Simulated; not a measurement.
# NiSnTi, r2SCAN: a self-consistent calculation at fixed positions

Program: an electronic-structure code (development build), plane waves with its own PAW datasets. The cell is strained, with displaced atoms. It was generated, and needn't be a real material.

## Input

Lengths are in Å, energies in eV and positions fractional. Keys for the starting density, mixing and convergence are left out.

```yaml
crystal:
  lattice:
    - [-0.068046, 2.947801, 3.010992]
    - [3.017154, -0.096113, 3.039059]
    - [2.881579, 2.840293, 0.039462]
  atoms:
    - { symbol: Ni, position: [0.48468, 0.49081, 0.49443] }
    - { symbol: Sn, position: [0.237958, 0.269393, 0.227307] }
    - { symbol: Ti, position: [0.011459, 0.001758, 0.996093] }
kpoints:
  mp_grid: { grid: [5, 5, 5], shift: [0.0, 0.0, 0.0] }
magnetization:
  spin_polarized: false
scf:
  occupations: { method: methfessel_paxton, width: 0.055 }
  lower_state_search: "off"
hamiltonian:
  pseudopotentials: { kind: paw }
  xc: r2scan
basis:
  ecutwfc: 500
```

## Result

- Free energy: -14387.5511 eV per cell, -4795.8504 eV per atom (its zero depends on the PAW datasets)
- Energy extrapolated to zero smearing: -14387.5512 eV per cell
- Valence electrons: 44
- k-points at the start of the run: 63
- Spin: not polarised

Electrons near each atom are the smooth valence density's integral over a sphere (radii in Å: Ni 1.38, Sn 1.40, Ti 1.40). The spheres may overlap, only waves up to 11 Å⁻¹ are summed, and the values aren't ionic charges.

| Atom | Electrons |
|---|---|
| Ni 1 | 17.77 |
| Sn 2 | 12.89 |
| Ti 3 | 10.94 |

Long-wave Fourier components of the smooth valence density, as the integral over the cell of the density times exp(-iG·r), in electrons:

| h k l | d, Å | Re | Im |
|---|---|---|---|
| 0 1 0 | 3.537 | -7.62 | -10.2 |
| 1 0 0 | 3.494 | -5.75 | -11.2 |
| 1 1 1 | 3.385 | -7.14 | 5.74 |
| 0 0 1 | 3.327 | -5.23 | -9.07 |
| 1 1 0 | 3.005 | 12.5 | 1.86 |
| 0 1 1 | 2.978 | 12.6 | 1.19 |
| 1 0 1 | 2.937 | 12.6 | -0.32 |
| 1 -1 0 | 2.167 | 22.1 | 1.23 |
| 1 2 1 | 2.139 | 21.6 | 2.22 |
| 2 1 1 | 2.106 | 21.0 | 3.38 |
| 0 1 -1 | 2.095 | 21.3 | -1.35 |
| 1 0 -1 | 2.091 | 21.4 | -0.17 |
| 1 1 2 | 2.023 | 20.3 | 3.42 |
| 0 2 1 | 1.841 | -4.82 | 3.08 |

This state isn't known to be the ground state. Spin polarisation was switched off, and a magnetic state may lie much lower.
